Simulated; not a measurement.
# F6Zn2Rb2, PBE: a self-consistent calculation at fixed positions

Program: an electronic-structure code (development build), plane waves with its own PAW datasets. The cell is a crystal's, with a point defect. It was generated, and needn't be a real material.

## Input

Lengths are in Å, energies in eV and positions fractional. Keys for the starting density, mixing and convergence are left out.

```yaml
crystal:
  lattice:
    - [-2.985633, 3.024808, 3.99841]
    - [3.126261, -3.072433, 4.139711]
    - [2.982973, 3.069772, -4.034156]
  atoms:
    - { symbol: F, position: [0.491589, 0.990244, 0.498494] }
    - { symbol: Zn, position: [0.986855, 0.506814, 0.492279] }
    - { symbol: F, position: [0.755927, 0.256266, 0.5041] }
    - { symbol: F, position: [0.241741, 0.752432, 0.495744] }
    - { symbol: Rb, position: [0.23622, 0.234758, 0.993866] }
    - { symbol: Rb, position: [0.751452, 0.76253, 0.008931] }
    - { symbol: F, position: [0.736034, 0.219508, 0.95901] }
    - { symbol: F, position: [0.247359, 0.265714, 0.498718] }
    - { symbol: F, position: [0.274404, 0.782203, 0.037374] }
    - { symbol: Zn, position: [0.772988, 0.735441, 0.501251] }
kpoints:
  mp_grid: { grid: [4, 4, 4], shift: [0.5, 0.5, 0.5] }
magnetization:
  spin_polarized: false
scf:
  occupations: { method: fermi_dirac }
  lower_state_search: "off"
hamiltonian:
  pseudopotentials: { kind: paw }
  xc: pbe
basis:
  ecutwfc: 420
```

## Result

- Free energy: -18019.1626 eV per cell, -1801.9163 eV per atom (its zero depends on the PAW datasets)
- Energy extrapolated to zero smearing: -18019.0796 eV per cell
- Valence electrons: 84
- k-points at the start of the run: 32
- Spin: not polarised

Electrons near each atom are the smooth valence density's integral over a sphere (radii in Å: F 0.96, Zn 1.40, Rb 1.40). The spheres may overlap, only waves up to 11 Å⁻¹ are summed, and the values aren't ionic charges.

| Atom | Electrons |
|---|---|
| F 1 | 6.45 |
| Zn 2 | 11.77 |
| F 3 | 6.62 |
| F 4 | 6.62 |
| Rb 5 | 7.49 |
| Rb 6 | 7.49 |
| F 7 | 6.59 |
| F 8 | 6.63 |
| F 9 | 6.59 |
| Zn 10 | 11.39 |

Long-wave Fourier components of the smooth valence density, as its integral over the cell times exp(-iG·r), in electrons:

| h k l | d, Å | Re | Im |
|---|---|---|---|
| 0 1 0 | 4.966 | -1.90 | 4.38 |
| 0 1 -1 | 4.905 | 5.18 | -4.76 |
| 1 0 0 | 4.850 | 4.97 | 4.05 |
| 1 0 -1 | 4.804 | -3.83 | -3.62 |
| 1 -1 0 | 4.315 | -13.4 | -2.67 |
| 0 0 1 | 4.312 | -20.5 | -0.46 |
| 1 1 -1 | 4.067 | 20.0 | -1.45 |
| 1 -1 -1 | 3.053 | 9.02 | 3.17 |
| 1 -1 1 | 3.047 | 8.53 | 3.76 |
| 0 2 -1 | 3.009 | -8.08 | 0.58 |
| 1 1 0 | 2.983 | -14.4 | -1.04 |
| 1 1 -2 | 2.935 | -13.9 | -0.58 |
| 2 0 -1 | 2.912 | -7.96 | -3.49 |
| 1 -2 0 | 2.617 | -3.09 | -0.44 |

This state isn't known to be the ground state.
